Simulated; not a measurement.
# BaAgC2O6, a composed functional: a self-consistent calculation at fixed positions

Program: an electronic-structure code (development build), plane waves with its own PAW datasets. The cell is a known structure type with other elements put in, at an estimated volume. It was generated, and needn't be a real material.

## Input

Lengths are in Å, energies in eV and positions fractional. Keys for the starting density, mixing and convergence are left out.

```yaml
crystal:
  lattice:
    - [5.117334, 0.0, 0.0]
    - [-2.558667, 4.431742, 0.0]
    - [0.0, -2.954491, 5.696117]
  atoms:
    - { symbol: Ba, position: [0.0, 0.0, 0.0] }
    - { symbol: Ag, position: [0.5, 0.0, 0.5] }
    - { symbol: C, position: [0.2391, 0.4782, 0.7173] }
    - { symbol: C, position: [0.7609, 0.5218, 0.2827] }
    - { symbol: O, position: [0.3883, 0.3377, 0.726] }
    - { symbol: O, position: [0.3883, 0.7766, 0.726] }
    - { symbol: O, position: [0.9494, 0.3377, 0.726] }
    - { symbol: O, position: [0.6117, 0.6623, 0.274] }
    - { symbol: O, position: [0.0506, 0.6623, 0.274] }
    - { symbol: O, position: [0.6117, 0.2234, 0.274] }
kpoints:
  mp_grid: { grid: [3, 3, 2], shift: [0, 0, 0] }
magnetization:
  spin_polarized: false
scf:
  occupations: { method: fermi_dirac, width: 0.0823 }
hamiltonian:
  pseudopotentials: { kind: paw }
  xc: { preset: r2scan0, exx: 0.329 }
basis:
  ecutwfc: 500
```

## Result

The hybrid ran on the mesh above. Its free energy and density were then corrected to a 4×5×3 mesh, by adding the change that an r2SCAN run showed between the two meshes.

- Free energy: -17477.9280 eV per cell, -1747.7928 eV per atom (its zero depends on the PAW datasets)
- Valence electrons: 73
- k-points at the start of the run: 8
- Spin: not polarised

Electrons near each atom are the smooth valence density's integral over a sphere (radii in Å: Ba 1.40, Ag 1.40, C 1.06, O 0.95). The spheres may overlap, only waves up to 11 Å⁻¹ are summed, and the values aren't ionic charges.

| Atom | Electrons |
|---|---|
| Ba 1 | 7.26 |
| Ag 2 | 18.38 |
| C 3 | 5.81 |
| C 4 | 5.81 |
| O 5 | 6.00 |
| O 6 | 6.00 |
| O 7 | 5.99 |
| O 8 | 6.00 |
| O 9 | 5.99 |
| O 10 | 6.00 |

Long-wave Fourier components of the smooth valence density, as its integral over the cell times exp(-iG·r), in electrons:

| h k l | d, Å | Re | Im |
|---|---|---|---|
| 0 0 1 | 5.696 | -16.0 | 0.00 |
| 0 1 -1 | 4.290 | -15.4 | 0.00 |
| 1 0 0 | 4.290 | -15.5 | 0.00 |
| 1 -1 0 | 4.290 | -15.5 | 0.00 |
| 0 1 0 | 3.934 | 5.70 | 0.00 |
| 1 0 -1 | 3.934 | 5.69 | 0.00 |
| 1 -1 1 | 3.934 | 5.69 | 0.00 |
| 0 1 -2 | 3.076 | 29.9 | 0.00 |
| 1 0 1 | 3.076 | 30.0 | 0.00 |
| 1 -1 -1 | 3.076 | 30.0 | 0.00 |
| 0 0 2 | 2.848 | -13.3 | 0.00 |
| 0 1 1 | 2.706 | -0.69 | 0.00 |
| 1 0 -2 | 2.706 | -0.67 | 0.00 |
| 1 -1 2 | 2.706 | -0.68 | 0.00 |

This state isn't known to be the ground state.
